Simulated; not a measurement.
# In8Ni4S16, PBE: a self-consistent calculation at fixed positions

Program: an electronic-structure code (development build), plane waves with its own PAW datasets. The cell is a crystal's, with a point defect. It was generated, and needn't be a real material.

## Input

Lengths are in Å, energies in eV and positions fractional. Keys for the starting density, mixing and convergence are left out.

```yaml
crystal:
  lattice:
    - [-5.339449, 0.090632, 5.32334]
    - [5.390955, 0.021723, 5.374846]
    - [-0.068909, 10.693138, 0.112355]
  atoms:
    - { symbol: In, position: [0.005796, 0.257467, 0.637126] }
    - { symbol: In, position: [0.486538, 0.736097, 0.129014] }
    - { symbol: In, position: [0.25785, 0.500083, 0.86227] }
    - { symbol: In, position: [0.729131, 0.988203, 0.383642] }
    - { symbol: In, position: [0.25852, 0.001822, 0.378098] }
    - { symbol: In, position: [0.718583, 0.485246, 0.877915] }
    - { symbol: In, position: [0.004157, 0.787262, 0.608531] }
    - { symbol: In, position: [0.496024, 0.250882, 0.107605] }
    - { symbol: Ni, position: [0.996727, 0.995572, 0.002005] }
    - { symbol: Ni, position: [0.494171, 0.504447, 0.481695] }
    - { symbol: S, position: [0.986508, 0.492479, 0.230308] }
    - { symbol: Ni, position: [0.488048, 0.995913, 0.735566] }
    - { symbol: S, position: [0.992352, 0.749718, 0.391699] }
    - { symbol: S, position: [0.521766, 0.261624, 0.867258] }
    - { symbol: S, position: [0.283526, 0.998419, 0.132924] }
    - { symbol: S, position: [0.777024, 0.494777, 0.643946] }
    - { symbol: S, position: [0.267291, 0.508248, 0.125254] }
    - { symbol: Ni, position: [0.769257, 0.015811, 0.603392] }
    - { symbol: S, position: [0.99262, 0.284754, 0.853868] }
    - { symbol: S, position: [0.48533, 0.767981, 0.36895] }
    - { symbol: S, position: [0.229729, 0.007547, 0.625568] }
    - { symbol: S, position: [0.715684, 0.487091, 0.111323] }
    - { symbol: S, position: [0.002252, 0.736333, 0.868397] }
    - { symbol: S, position: [0.518761, 0.222809, 0.346945] }
    - { symbol: S, position: [0.994131, 0.22012, 0.393049] }
    - { symbol: S, position: [0.531093, 0.72716, 0.882651] }
    - { symbol: S, position: [0.24844, 0.503621, 0.629272] }
    - { symbol: S, position: [0.710113, 0.985489, 0.147519] }
kpoints:
  mp_grid: { grid: [3, 3, 2], shift: [0.0, 0.0, 0.0] }
magnetization:
  spin_polarized: false
scf:
  occupations: { method: fermi_dirac }
  lower_state_search: "off"
hamiltonian:
  pseudopotentials: { kind: paw }
  xc: pbe
total_charge: 1
basis:
  ecutwfc: 420
```

## Result

- Free energy: -82581.7604 eV per cell, -2949.3486 eV per atom (its zero depends on the PAW datasets)
- Energy extrapolated to zero smearing: -82581.3461 eV per cell
- Valence electrons: 271
- k-points at the start of the run: 10
- Spin: not polarised

Electrons near each atom are the smooth valence density's integral over a sphere (radii in Å: In 1.40, Ni 1.38, S 1.32). The spheres may overlap, only waves up to 11 Å⁻¹ are summed, and the values aren't ionic charges.

| Atom | Electrons |
|---|---|
| In 1 | 11.66 |
| In 2 | 11.59 |
| In 3 | 11.41 |
| In 4 | 11.64 |
| In 5 | 11.46 |
| In 6 | 11.80 |
| In 7 | 11.60 |
| In 8 | 11.57 |
| Ni 9 | 16.97 |
| Ni 10 | 17.11 |
| S 11 | 4.95 |
| Ni 12 | 17.20 |
| S 13 | 5.26 |
| S 14 | 5.44 |
| S 15 | 5.33 |
| S 16 | 5.25 |
| S 17 | 5.31 |
| Ni 18 | 17.47 |
| S 19 | 5.38 |
| S 20 | 5.42 |
| S 21 | 5.40 |
| S 22 | 5.37 |
| S 23 | 5.19 |
| S 24 | 5.36 |
| S 25 | 5.18 |
| S 26 | 5.35 |
| S 27 | 5.29 |
| S 28 | 5.32 |

Long-wave Fourier components of the smooth valence density, as its integral over the cell times exp(-iG·r), in electrons:

| h k l | d, Å | Re | Im |
|---|---|---|---|
| 0 0 1 | 10.691 | -12.0 | 19.0 |
| 0 1 0 | 7.612 | 24.5 | -0.91 |
| 1 0 0 | 7.538 | -17.0 | 10.7 |
| 1 0 1 | 6.231 | -10.6 | 10.1 |
| 0 1 1 | 6.218 | -12.1 | -6.41 |
| 0 1 -1 | 6.184 | -22.0 | 3.08 |
| 1 0 -1 | 6.092 | 1.60 | -24.8 |
| 1 -1 0 | 5.365 | 12.2 | 11.7 |
| 1 1 0 | 5.348 | 19.0 | 10.2 |
| 0 0 2 | 5.345 | 14.8 | -11.7 |
| 1 1 1 | 4.824 | -3.11 | -17.3 |
| 1 -1 1 | 4.820 | -5.02 | -22.6 |
| 1 -1 -1 | 4.770 | 7.98 | -3.70 |
| 1 1 -1 | 4.743 | 6.44 | -2.08 |

This state isn't known to be the ground state.
